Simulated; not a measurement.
# LuO6IrBa2, PBE: a self-consistent calculation at fixed positions

Program: an electronic-structure code (development build), plane waves with its own PAW datasets. The cell is a known structure type with other elements put in, at an estimated volume. It was generated, and needn't be a real material.

## Input

Lengths are in Å, energies in eV and positions fractional. Keys for the starting density, mixing and convergence are left out.

```yaml
crystal:
  lattice:
    - [0.0, 4.184339, 4.184339]
    - [4.184339, 0.0, 4.184339]
    - [4.184339, 4.184339, 0.0]
  atoms:
    - { symbol: Lu, position: [0.0, 0.0, 0.0] }
    - { symbol: O, position: [0.7369, 0.2631, 0.2631] }
    - { symbol: O, position: [0.2631, 0.7369, 0.2631] }
    - { symbol: O, position: [0.2631, 0.7369, 0.7369] }
    - { symbol: O, position: [0.7369, 0.2631, 0.7369] }
    - { symbol: O, position: [0.2631, 0.2631, 0.7369] }
    - { symbol: O, position: [0.7369, 0.7369, 0.2631] }
    - { symbol: Ir, position: [0.5, 0.5, 0.5] }
    - { symbol: Ba, position: [0.25, 0.25, 0.25] }
    - { symbol: Ba, position: [0.75, 0.75, 0.75] }
kpoints:
  mp_grid: { grid: [4, 4, 4], shift: [0.0, 0.0, 0.0] }
magnetization:
  spin_polarized: false
scf:
  occupations: { method: cold, width: 0.1237 }
  lower_state_search: "off"
hamiltonian:
  pseudopotentials: { kind: paw }
  xc: pbe
basis:
  ecutwfc: 420
```

## Result

- Free energy: -41980.1579 eV per cell, -4198.0158 eV per atom (its zero depends on the PAW datasets)
- Energy extrapolated to zero smearing: -41980.1547 eV per cell
- Valence electrons: 98
- k-points at the start of the run: 8
- Spin: not polarised

Electrons near each atom are the smooth valence density's integral over a sphere (radii in Å: Lu 1.40, O 0.95, Ir 1.40, Ba 1.40). The spheres may overlap, only waves up to 11 Å⁻¹ are summed, and the values aren't ionic charges.

| Atom | Electrons |
|---|---|
| Lu 1 | 23.21 |
| O 2 | 5.68 |
| O 3 | 5.68 |
| O 4 | 5.68 |
| O 5 | 5.68 |
| O 6 | 5.68 |
| O 7 | 5.68 |
| Ir 8 | 16.53 |
| Ba 9 | 7.36 |
| Ba 10 | 7.36 |

Long-wave Fourier components of the smooth valence density, as its integral over the cell times exp(-iG·r), in electrons:

| h k l | d, Å | Re | Im |
|---|---|---|---|
| 0 0 1 | 4.832 | 5.03 | 0.00 |
| 0 1 0 | 4.832 | 5.03 | 0.00 |
| 1 0 0 | 4.832 | 5.03 | 0.00 |
| 1 1 1 | 4.832 | 5.03 | 0.00 |
| 0 1 1 | 4.184 | 32.1 | 0.00 |
| 1 0 1 | 4.184 | 32.1 | 0.00 |
| 1 1 0 | 4.184 | 32.1 | 0.00 |
| 0 1 -1 | 2.959 | 24.6 | 0.00 |
| 1 0 -1 | 2.959 | 24.6 | 0.00 |
| 1 1 2 | 2.959 | 24.6 | 0.00 |
| 1 -1 0 | 2.959 | 24.6 | 0.00 |
| 1 2 1 | 2.959 | 24.6 | 0.00 |
| 2 1 1 | 2.959 | 24.6 | 0.00 |
| 0 1 2 | 2.523 | 7.97 | 0.00 |

This state isn't known to be the ground state.
